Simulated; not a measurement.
# La2Co2O6, r2SCAN: a self-consistent calculation at fixed positions

Program: an electronic-structure code (development build), plane waves with its own PAW datasets. The cell matches entry 4124852 of the Crystallography Open Database, at 1.040 times its volume per atom.

## Input

Lengths are in Å, energies in eV and positions fractional. Keys for the starting density, mixing and convergence are left out.

```yaml
crystal:
  lattice:
    - [3.86983483, 0.0, 0.0]
    - [0.0, 7.73966967, 0.0]
    - [0.0, 0.0, 3.86983483]
  atoms:
    - { symbol: La, position: [0.0, 0.0, 0.0] }
    - { symbol: La, position: [0.0, 0.5, 0.0] }
    - { symbol: Co, position: [0.5, 0.25, 0.5], spin: 3.0 }
    - { symbol: Co, position: [0.5, 0.75, 0.5], spin: 3.0 }
    - { symbol: O, position: [0.5, 0.25, 0.0] }
    - { symbol: O, position: [0.5, 0.75, 0.0] }
    - { symbol: O, position: [0.0, 0.25, 0.5] }
    - { symbol: O, position: [0.0, 0.75, 0.5] }
    - { symbol: O, position: [0.5, 0.0, 0.5] }
    - { symbol: O, position: [0.5, 0.5, 0.5] }
kpoints:
  mp_grid: { grid: [5, 3, 5], shift: [0.5, 0.0, 0.5] }
magnetization:
  spin_polarized: true
scf:
  occupations: { method: fermi_dirac }
hamiltonian:
  pseudopotentials: { kind: paw }
  xc: r2scan
basis:
  ecutwfc: 500
```

## Result

- Free energy: -26213.4255 eV per cell, -2621.3426 eV per atom (its zero depends on the PAW datasets)
- Energy extrapolated to zero smearing: -26213.3991 eV per cell
- Valence electrons: 92
- k-points at the start of the run: 38 (the crystal's symmetry wasn't imposed)
- Spin: collinear
- Total spin moment of the cell: about 4.1 μB

Electrons near each atom are the smooth valence density's integral over a sphere (radii in Å: La 1.40, Co 1.39, O 0.95). The spheres may overlap, only waves up to 11 Å⁻¹ are summed, and the values aren't ionic charges. The spin moments are the program's own, from other spheres that don't overlap.

| Atom | Electrons | Spin moment, μB |
|---|---|---|
| La 1 | 8.00 | 0.00 |
| La 2 | 8.00 | 0.00 |
| Co 3 | 17.57 | 1.86 |
| Co 4 | 17.57 | 1.86 |
| O 5 | 5.73 | 0.00 |
| O 6 | 5.73 | 0.00 |
| O 7 | 5.74 | 0.00 |
| O 8 | 5.74 | 0.00 |
| O 9 | 5.73 | 0.04 |
| O 10 | 5.73 | 0.04 |

Long-wave Fourier components of the smooth valence density, as its integral over the cell times exp(-iG·r), in electrons:

| h k l | d, Å | Re | Im |
|---|---|---|---|
| 0 2 0 | 3.870 | -26.5 | 0.00 |
| 0 0 1 | 3.870 | -26.5 | 0.00 |
| 1 0 0 | 3.870 | -26.5 | 0.00 |
| 0 2 1 | 2.736 | 21.8 | 0.00 |
| 0 2 -1 | 2.736 | 21.8 | 0.00 |
| 1 2 0 | 2.736 | 21.9 | 0.00 |
| 1 -2 0 | 2.736 | 21.8 | 0.00 |
| 1 0 1 | 2.736 | 21.8 | 0.00 |
| 1 0 -1 | 2.736 | 21.8 | 0.00 |
| 1 1 1 | 2.580 | 0.00 | -0.05 |
| 1 1 -1 | 2.580 | 0.00 | 0.05 |
| 1 -1 1 | 2.580 | 0.00 | 0.04 |
| 1 -1 -1 | 2.580 | 0.00 | -0.04 |
| 1 2 1 | 2.234 | 4.33 | 0.00 |

This state isn't known to be the ground state.
